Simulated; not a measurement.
# Cr2Sb2, PBE +U: a self-consistent calculation at fixed positions

Program: an electronic-structure code (development build), plane waves with its own PAW datasets. The cell is a known structure type with other elements put in, at an estimated volume. It was generated, and needn't be a real material.

## Input

Lengths are in Å, energies in eV and positions fractional. Keys for the starting density, mixing and convergence are left out.

```yaml
crystal:
  lattice:
    - [5.41261323, 2.70630661, 2.70630661]
    - [2.70630661, 5.41261323, 2.70630661]
    - [2.70630661, 2.70630661, 5.41261323]
  atoms:
    - { symbol: Cr, position: [0.0, 0.0, 0.0], spin: 3.0 }
    - { symbol: Cr, position: [0.5, 0.5, 0.5], spin: -3.0 }
    - { symbol: Sb, position: [0.25, 0.25, 0.25] }
    - { symbol: Sb, position: [0.75, 0.75, 0.75] }
kpoints:
  mp_grid: { grid: [6, 6, 6], shift: [0.5, 0.5, 0.5] }
magnetization:
  spin_polarized: true
scf:
  occupations: { method: gaussian, width: 0.0877 }
hamiltonian:
  pseudopotentials: { kind: paw }
  xc: pbe
  hubbard:
    sites: [{ species: Cr, l: d, u_eff: 6.81 }]
    projectors: all-electron-ortho-atomic
basis:
  ecutwfc: 420
```

## Result

- Free energy: -19717.1926 eV per cell, -4929.2982 eV per atom (its zero depends on the PAW datasets)
- Energy extrapolated to zero smearing: -19717.1868 eV per cell
- Valence electrons: 58
- k-points at the start of the run: 28
- Spin: collinear
- Total spin moment of the cell: about 0.0 μB

Electrons near each atom are the smooth valence density's integral over a sphere (radii in Å: Cr 1.40, Sb 1.40). The spheres may overlap, only waves up to 11 Å⁻¹ are summed, and the values aren't ionic charges. The spin moments are the program's own, from other spheres that don't overlap.

| Atom | Electrons | Spin moment, μB |
|---|---|---|
| Cr 1 | 13.32 | 4.00 |
| Cr 2 | 13.32 | -4.00 |
| Sb 3 | 13.33 | 0.00 |
| Sb 4 | 13.33 | 0.00 |

Long-wave Fourier components of the smooth valence density, as the integral over the cell of the density times exp(-iG·r), in electrons:

| h k l | d, Å | Re | Im |
|---|---|---|---|
| 0 1 1 | 3.125 | 0.96 | 0.00 |
| 1 0 1 | 3.125 | 0.96 | 0.00 |
| 1 1 0 | 3.125 | 0.96 | 0.00 |
| 2 2 2 | 3.125 | 1.00 | 0.00 |
| 1 1 2 | 2.706 | 33.7 | 0.00 |
| 1 2 1 | 2.706 | 33.7 | 0.00 |
| 2 1 1 | 2.706 | 33.7 | 0.00 |
| 0 1 -1 | 1.914 | 23.8 | 0.00 |
| 1 0 -1 | 1.914 | 23.8 | 0.00 |
| 1 -1 0 | 1.914 | 23.8 | 0.00 |
| 2 3 3 | 1.914 | 23.9 | 0.00 |
| 3 2 3 | 1.914 | 23.9 | 0.00 |
| 3 3 2 | 1.914 | 23.9 | 0.00 |
| 0 0 2 | 1.632 | 1.53 | 0.00 |

This state isn't known to be the ground state.
